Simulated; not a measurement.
# Ca5Au5Bi5, a composed functional: a self-consistent calculation at fixed positions

Program: an electronic-structure code (development build), plane waves with its own PAW datasets. The cell is a slab in vacuum. It was generated, and needn't be a real material.

## Input

Lengths are in Å, energies in eV and positions fractional. Keys for the starting density, mixing and convergence are left out.

```yaml
crystal:
  lattice:
    - [4.914434, 0.0, 0.0]
    - [2.471275, 4.400244, 0.0]
    - [0.0, 0.0, 34.38750365]
  atoms:
    - { symbol: Ca, position: [0.094828, 0.118078, 0.24718282] }
    - { symbol: Ca, position: [0.412166, 0.503148, 0.35488307] }
    - { symbol: Ca, position: [0.779105, 0.821353, 0.47168666] }
    - { symbol: Ca, position: [0.106814, 0.252963, 0.59056518] }
    - { symbol: Ca, position: [0.495672, 0.543483, 0.70913687] }
    - { symbol: Au, position: [0.351486, 0.431447, 0.28103198] }
    - { symbol: Au, position: [0.790884, 0.857365, 0.38577886] }
    - { symbol: Au, position: [0.226935, 0.070901, 0.5136363] }
    - { symbol: Au, position: [0.495695, 0.476941, 0.62132345] }
    - { symbol: Au, position: [0.848807, 0.849327, 0.72900499] }
    - { symbol: Bi, position: [0.704287, 0.757213, 0.30927375] }
    - { symbol: Bi, position: [0.122239, 0.176279, 0.41708065] }
    - { symbol: Bi, position: [0.464744, 0.490587, 0.53908374] }
    - { symbol: Bi, position: [0.85041, 0.861255, 0.63280857] }
    - { symbol: Bi, position: [0.11101, 0.244569, 0.75281718] }
kpoints:
  mp_grid: { grid: [4, 4, 1], shift: [0.5, 0.5, 0.0] }
magnetization:
  spin_polarized: false
scf:
  occupations: { method: fermi_dirac }
  lower_state_search: "off"
hamiltonian:
  pseudopotentials: { kind: paw }
  xc: { exchange: { slater: 0.12, b88: 0.88 }, correlation: pbe }
efield:
  axis: 3
  dipole_correction: true
  amplitude: 0.021
basis:
  ecutwfc: 420
```

## Result

- Free energy: -136706.7501 eV per cell, -9113.7833 eV per atom (its zero depends on the PAW datasets)
- Energy extrapolated to zero smearing: -136706.6278 eV per cell
- Valence electrons: 220
- k-points at the start of the run: 8
- Spin: not polarised

Electrons near each atom are the smooth valence density's integral over a sphere (radii in Å: Ca 1.40, Au 1.40, Bi 1.40). The spheres may overlap, only waves up to 11 Å⁻¹ are summed, and the values aren't ionic charges.

| Atom | Electrons |
|---|---|
| Ca 1 | 8.38 |
| Ca 2 | 8.62 |
| Ca 3 | 8.42 |
| Ca 4 | 8.61 |
| Ca 5 | 8.50 |
| Au 6 | 17.90 |
| Au 7 | 17.89 |
| Au 8 | 17.89 |
| Au 9 | 17.97 |
| Au 10 | 17.83 |
| Bi 11 | 12.95 |
| Bi 12 | 12.84 |
| Bi 13 | 12.92 |
| Bi 14 | 12.91 |
| Bi 15 | 12.86 |

Long-wave Fourier components of the smooth valence density, as the integral over the cell of the density times exp(-iG·r), in electrons:

| h k l | d, Å | Re | Im |
|---|---|---|---|
| 0 0 1 | 34.388 | -122 | 6.13 |
| 0 0 2 | 17.194 | -27.5 | -0.56 |
| 0 0 3 | 11.463 | 42.4 | 0.84 |
| 0 0 4 | 8.597 | 19.0 | -14.9 |
| 0 0 5 | 6.878 | -12.8 | 17.2 |
| 0 0 6 | 5.731 | -31.4 | 1.64 |
| 0 0 7 | 4.912 | 8.60 | -8.63 |
| 0 1 0 | 4.400 | -0.96 | 3.47 |
| 0 1 1 | 4.365 | -3.53 | -2.67 |
| 0 1 -1 | 4.365 | -3.68 | -2.86 |
| 0 0 8 | 4.298 | 54.1 | -15.2 |
| 1 1 0 | 4.297 | -8.43 | 15.0 |
| 1 0 0 | 4.285 | -0.97 | -3.67 |
| 1 1 1 | 4.263 | 4.41 | 8.96 |

This state isn't known to be the ground state.
